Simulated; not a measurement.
# Ho3Ag3Ge3, PBE: a self-consistent calculation at fixed positions

Program: an electronic-structure code (development build), plane waves with its own PAW datasets. The cell is strained, with displaced atoms. It was generated, and needn't be a real material.

## Input

Lengths are in Å, energies in eV and positions fractional. Keys for the starting density, mixing and convergence are left out.

```yaml
crystal:
  lattice:
    - [7.1431, 0.010971, -0.015652]
    - [-3.562048, 5.885451, 0.157921]
    - [-0.009247, 0.102391, 4.110573]
  atoms:
    - { symbol: Ho, position: [0.593777, 0.997395, 0.966549] }
    - { symbol: Ho, position: [0.420851, 0.421982, 0.984633] }
    - { symbol: Ho, position: [0.028356, 0.584231, 0.008468] }
    - { symbol: Ag, position: [0.349135, 0.711409, 0.546721] }
    - { symbol: Ag, position: [0.666616, 0.306988, 0.483211] }
    - { symbol: Ag, position: [0.996463, 0.99518, 0.990524] }
    - { symbol: Ge, position: [0.184403, 0.979011, 0.510661] }
    - { symbol: Ge, position: [0.705672, 0.749205, 0.536457] }
    - { symbol: Ge, position: [0.004559, 0.206873, 0.503368] }
kpoints:
  mp_grid: { grid: [3, 3, 5], shift: [0.0, 0.5, 0.0] }
magnetization:
  spin_polarized: false
scf:
  occupations: { method: fermi_dirac }
  lower_state_search: "off"
hamiltonian:
  pseudopotentials: { kind: paw }
  xc: pbe
basis:
  ecutwfc: 420
```

## Result

- Free energy: -69608.3466 eV per cell, -7734.2607 eV per atom (its zero depends on the PAW datasets)
- Energy extrapolated to zero smearing: -69607.3402 eV per cell
- Valence electrons: 162
- k-points at the start of the run: 23
- Spin: not polarised

Electrons near each atom are the smooth valence density's integral over a sphere (radii in Å: Ho 1.40, Ag 1.40, Ge 1.40). The spheres may overlap, only waves up to 11 Å⁻¹ are summed, and the values aren't ionic charges.

| Atom | Electrons |
|---|---|
| Ho 1 | 19.19 |
| Ho 2 | 19.06 |
| Ho 3 | 19.06 |
| Ag 4 | 18.49 |
| Ag 5 | 18.23 |
| Ag 6 | 18.53 |
| Ge 7 | 13.18 |
| Ge 8 | 13.13 |
| Ge 9 | 13.17 |

Long-wave Fourier components of the smooth valence density, as its integral over the cell times exp(-iG·r), in electrons:

| h k l | d, Å | Re | Im |
|---|---|---|---|
| 1 0 0 | 6.116 | -0.75 | -0.29 |
| 1 -1 0 | 6.098 | 0.38 | 7.31 |
| 0 1 0 | 5.885 | 8.89 | 4.12 |
| 0 0 1 | 4.107 | 0.32 | 11.4 |
| 2 -1 0 | 3.571 | 9.06 | -12.6 |
| 1 -1 -1 | 3.454 | 10.7 | -0.28 |
| 0 1 1 | 3.450 | -9.14 | 3.41 |
| 1 0 1 | 3.445 | 7.78 | -7.98 |
| 1 1 0 | 3.444 | 22.5 | 5.92 |
| 1 -2 0 | 3.434 | 18.9 | 13.3 |
| 1 0 -1 | 3.375 | 4.35 | 3.15 |
| 1 -1 1 | 3.360 | -2.10 | 2.34 |
| 0 1 -1 | 3.291 | 3.83 | -3.71 |
| 2 0 0 | 3.058 | 22.7 | -17.4 |

This state isn't known to be the ground state.
